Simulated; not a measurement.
# Ga4Y2, a composed functional: a self-consistent calculation at fixed positions

Program: an electronic-structure code (development build), plane waves with its own PAW datasets. The cell is a slab in vacuum. It was generated, and needn't be a real material.

## Input

Lengths are in Å, energies in eV and positions fractional. Keys for the starting density, mixing and convergence are left out.

```yaml
crystal:
  lattice:
    - [4.107378, 0.0, 0.0]
    - [-2.119277, -5.33712, 0.0]
    - [0.0, 0.0, 17.35959]
  atoms:
    - { symbol: Ga, position: [0.120527, 0.791922, 0.10791] }
    - { symbol: Ga, position: [0.902243, 0.268515, 0.261911] }
    - { symbol: Ga, position: [0.515274, 0.638468, 0.05166] }
    - { symbol: Ga, position: [0.309245, 0.054384, 0.204182] }
    - { symbol: "Y", position: [0.837356, 0.207703, 0.068485] }
    - { symbol: "Y", position: [0.577001, 0.64627, 0.227349] }
kpoints:
  mp_grid: { grid: [5, 4, 1], shift: [0.5, 0.0, 0.0] }
magnetization:
  spin_polarized: false
scf:
  occupations: { method: fermi_dirac }
  lower_state_search: "off"
hamiltonian:
  pseudopotentials: { kind: paw }
  xc: { exchange: { rpw86: 0.45, rpbe: 0.55 }, correlation: pbesol }
basis:
  ecutwfc: 420
```

## Result

- Free energy: -22976.5760 eV per cell, -3829.4293 eV per atom (its zero depends on the PAW datasets)
- Energy extrapolated to zero smearing: -22976.5161 eV per cell
- Valence electrons: 74
- k-points at the start of the run: 11
- Spin: not polarised

Electrons near each atom are the smooth valence density's integral over a sphere (radii in Å: Ga 1.40, Y 1.40). The spheres may overlap, only waves up to 11 Å⁻¹ are summed, and the values aren't ionic charges.

| Atom | Electrons |
|---|---|
| Ga 1 | 12.50 |
| Ga 2 | 12.04 |
| Ga 3 | 12.16 |
| Ga 4 | 12.40 |
| Y 5 | 8.81 |
| Y 6 | 8.88 |

Long-wave Fourier components of the smooth valence density, as its integral over the cell times exp(-iG·r), in electrons:

| h k l | d, Å | Re | Im |
|---|---|---|---|
| 0 0 1 | 17.360 | 36.0 | -52.3 |
| 0 0 2 | 8.680 | -13.1 | -34.7 |
| 0 0 3 | 5.787 | -6.30 | -1.61 |
| 0 1 0 | 5.337 | 2.10 | 3.21 |
| 0 1 1 | 5.101 | -2.55 | 5.95 |
| 0 1 -1 | 5.101 | 1.86 | 14.8 |
| 0 1 2 | 4.546 | 4.40 | 7.75 |
| 0 1 -2 | 4.546 | -17.9 | 16.8 |
| 0 0 4 | 4.340 | 12.7 | -11.4 |
| 0 1 3 | 3.923 | 5.98 | -0.94 |
| 0 1 -3 | 3.923 | -26.9 | -6.47 |
| 1 -1 0 | 3.849 | -3.23 | 2.93 |
| 1 0 0 | 3.817 | -0.52 | -1.29 |
| 1 -1 1 | 3.758 | -0.46 | 4.84 |

This state isn't known to be the ground state.
